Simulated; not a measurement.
# Hg3Tl, PBE: a self-consistent calculation at fixed positions

Program: an electronic-structure code (development build), plane waves with its own PAW datasets. The cell is strained, with displaced atoms. It was generated, and needn't be a real material.

## Input

Lengths are in Å, energies in eV and positions fractional. Keys for the starting density, mixing and convergence are left out.

```yaml
crystal:
  lattice:
    - [4.597108, 0.012778, 0.039069]
    - [0.012778, 4.558919, -0.02942]
    - [0.039069, -0.02942, 4.594984]
  atoms:
    - { symbol: Hg, position: [0.990611, 0.447784, 0.503145] }
    - { symbol: Hg, position: [0.490344, 0.0451, 0.527707] }
    - { symbol: Hg, position: [0.48739, 0.565776, 0.030167] }
    - { symbol: Tl, position: [0.023273, 0.034621, 0.967029] }
kpoints:
  mp_grid: { grid: [4, 4, 4], shift: [0.0, 0.0, 0.0] }
magnetization:
  spin_polarized: false
scf:
  occupations: { method: fermi_dirac }
  lower_state_search: "off"
hamiltonian:
  pseudopotentials: { kind: paw }
  xc: pbe
basis:
  ecutwfc: 420
```

## Result

- Free energy: -52883.9254 eV per cell, -13220.9813 eV per atom (its zero depends on the PAW datasets)
- Energy extrapolated to zero smearing: -52883.9046 eV per cell
- Valence electrons: 73
- k-points at the start of the run: 36
- Spin: not polarised

Electrons near each atom are the smooth valence density's integral over a sphere (radii in Å: Hg 1.40, Tl 1.40). The spheres may overlap, only waves up to 11 Å⁻¹ are summed, and the values aren't ionic charges.

| Atom | Electrons |
|---|---|
| Hg 1 | 18.59 |
| Hg 2 | 18.59 |
| Hg 3 | 18.55 |
| Tl 4 | 11.32 |

Long-wave Fourier components of the smooth valence density, as its integral over the cell times exp(-iG·r), in electrons:

| h k l | d, Å | Re | Im |
|---|---|---|---|
| 1 0 0 | 4.597 | -6.53 | -2.70 |
| 0 0 1 | 4.594 | -6.73 | 2.05 |
| 0 1 0 | 4.559 | -5.13 | -5.27 |
| 1 0 1 | 3.277 | -5.85 | -0.12 |
| 0 1 -1 | 3.257 | -6.89 | 5.87 |
| 1 1 0 | 3.246 | -5.72 | -9.11 |
| 1 -1 0 | 3.228 | -6.13 | 5.86 |
| 1 0 -1 | 3.222 | -6.10 | -4.03 |
| 0 1 1 | 3.215 | -2.73 | 17.3 |
| 1 -1 1 | 2.668 | 38.3 | 3.69 |
| 1 1 1 | 2.655 | 36.3 | -6.81 |
| 1 1 -1 | 2.648 | 37.3 | -0.92 |
| 1 -1 -1 | 2.615 | 34.5 | 8.88 |
| 2 0 0 | 2.298 | 32.8 | 2.37 |

This state isn't known to be the ground state.
